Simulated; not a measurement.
# Si2TbIr2, PBE: a self-consistent calculation at fixed positions

Program: an electronic-structure code (development build), plane waves with its own PAW datasets. The cell is a known structure type with other elements put in, then strained and with its atoms displaced. It was generated, and needn't be a real material.

## Input

Lengths are in Å, energies in eV and positions fractional. Keys for the starting density, mixing and convergence are left out.

```yaml
crystal:
  lattice:
    - [-0.077593, 3.942401, 0.051201]
    - [3.846751, -0.077593, 0.009373]
    - [1.8731, 1.869704, -4.811179]
  atoms:
    - { symbol: Si, position: [0.330114, 0.332822, 0.239045] }
    - { symbol: Si, position: [0.576469, 0.634714, 0.776967] }
    - { symbol: Tb, position: [0.021875, 0.954624, 0.005371] }
    - { symbol: Ir, position: [0.77287, 0.208198, 0.470046] }
    - { symbol: Ir, position: [0.247538, 0.787853, 0.491616] }
kpoints:
  mp_grid: { grid: [5, 5, 4], shift: [0.0, 0.5, 0.0] }
magnetization:
  spin_polarized: false
scf:
  occupations: { method: fermi_dirac }
  lower_state_search: "off"
hamiltonian:
  pseudopotentials: { kind: paw }
  xc: pbe
basis:
  ecutwfc: 420
```

## Result

- Free energy: -35082.2524 eV per cell, -7016.4505 eV per atom (its zero depends on the PAW datasets)
- Energy extrapolated to zero smearing: -35081.8679 eV per cell
- Valence electrons: 61
- k-points at the start of the run: 51
- Spin: not polarised

Electrons near each atom are the smooth valence density's integral over a sphere (radii in Å: Si 1.40, Tb 1.40, Ir 1.40). The spheres may overlap, only waves up to 11 Å⁻¹ are summed, and the values aren't ionic charges.

| Atom | Electrons |
|---|---|
| Si 1 | 5.31 |
| Si 2 | 4.39 |
| Tb 3 | 17.15 |
| Ir 4 | 16.74 |
| Ir 5 | 16.74 |

Long-wave Fourier components of the smooth valence density, as the integral over the cell of the density times exp(-iG·r), in electrons:

| h k l | d, Å | Re | Im |
|---|---|---|---|
| 0 0 1 | 4.840 | -11.2 | -3.87 |
| 1 0 0 | 3.682 | 12.8 | -2.75 |
| 1 0 1 | 3.616 | 10.2 | -2.96 |
| 0 1 0 | 3.580 | 16.5 | 3.58 |
| 0 1 1 | 3.566 | 2.60 | 2.18 |
| 1 -1 0 | 2.808 | -5.77 | -2.79 |
| 1 1 1 | 2.698 | -5.29 | 0.62 |
| 1 0 -1 | 2.529 | 8.31 | -0.34 |
| 0 1 -1 | 2.478 | 7.25 | 3.55 |
| 1 0 2 | 2.465 | 9.25 | -2.03 |
| 0 1 2 | 2.465 | 15.7 | 3.65 |
| 1 -1 -1 | 2.444 | 23.4 | -6.42 |
| 0 0 2 | 2.420 | 23.4 | 3.14 |
| 1 -1 1 | 2.414 | 23.3 | -3.60 |

This state isn't known to be the ground state. Spin polarisation was switched off, and a magnetic state may lie much lower.
